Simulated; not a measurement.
# P2S2Yb2, a composed functional: a self-consistent calculation at fixed positions

Program: an electronic-structure code (development build), plane waves with its own PAW datasets. The cell is a known structure type with other elements put in, at an estimated volume. It was generated, and needn't be a real material.

## Input

Lengths are in Å, energies in eV and positions fractional. Keys for the starting density, mixing and convergence are left out.

```yaml
crystal:
  lattice:
    - [3.914228, 0.0, 0.0]
    - [0.0, 3.914228, 0.0]
    - [0.0, 0.0, 6.949946]
  atoms:
    - { symbol: P, position: [0.75, 0.25, 0.0], spin: 0.0 }
    - { symbol: P, position: [0.25, 0.75, 0.0], spin: 0.0 }
    - { symbol: S, position: [0.25, 0.25, 0.6487], spin: 0.0 }
    - { symbol: S, position: [0.75, 0.75, 0.3513], spin: 0.0 }
    - { symbol: Yb, position: [0.25, 0.25, 0.2296], spin: 1.0 }
    - { symbol: Yb, position: [0.75, 0.75, 0.7704], spin: -1.0 }
kpoints:
  mp_grid: { grid: [5, 5, 3], shift: [0, 0, 0] }
magnetization:
  spin_polarized: true
scf:
  occupations: { method: fermi_dirac }
hamiltonian:
  pseudopotentials: { kind: paw }
  xc: { exchange: pbe, correlation: pbe, exx: { coeff: 0.274 } }
basis:
  ecutwfc: 420
```

## Result

- Free energy: -30904.3144 eV per cell, -5150.7191 eV per atom (its zero depends on the PAW datasets)
- Energy extrapolated to zero smearing: -30904.3027 eV per cell
- Valence electrons: 70
- k-points at the start of the run: 12
- Spin: collinear
- Total spin moment of the cell: about -0.1 μB

Electrons near each atom are the smooth valence density's integral over a sphere (radii in Å: P 1.39, S 1.32, Yb 1.40). The spheres may overlap, only waves up to 11 Å⁻¹ are summed, and the values aren't ionic charges. The spin moments are the program's own, from other spheres that don't overlap.

| Atom | Electrons | Spin moment, μB |
|---|---|---|
| P 1 | 4.84 | -0.03 |
| P 2 | 4.84 | -0.03 |
| S 3 | 5.30 | -0.01 |
| S 4 | 5.30 | 0.01 |
| Yb 5 | 22.19 | 0.98 |
| Yb 6 | 22.19 | -0.99 |

Long-wave Fourier components of the smooth valence density, as its integral over the cell times exp(-iG·r), in electrons:

| h k l | d, Å | Re | Im |
|---|---|---|---|
| 0 0 1 | 6.950 | 7.70 | 0.00 |
| 0 0 2 | 3.475 | -31.4 | 0.00 |
| 0 1 1 | 3.410 | -29.4 | 0.00 |
| 0 1 -1 | 3.410 | 29.4 | 0.00 |
| 1 0 1 | 3.410 | -29.4 | 0.00 |
| 1 0 -1 | 3.410 | 29.4 | 0.00 |
| 1 1 0 | 2.768 | -32.3 | 0.00 |
| 1 -1 0 | 2.768 | 32.3 | 0.00 |
| 0 1 2 | 2.599 | -11.4 | 0.00 |
| 0 1 -2 | 2.599 | 11.4 | 0.00 |
| 1 0 2 | 2.599 | -11.4 | 0.00 |
| 1 0 -2 | 2.599 | 11.4 | 0.00 |
| 1 1 1 | 2.571 | 0.89 | 0.00 |
| 1 1 -1 | 2.571 | 0.89 | 0.00 |

This state isn't known to be the ground state.
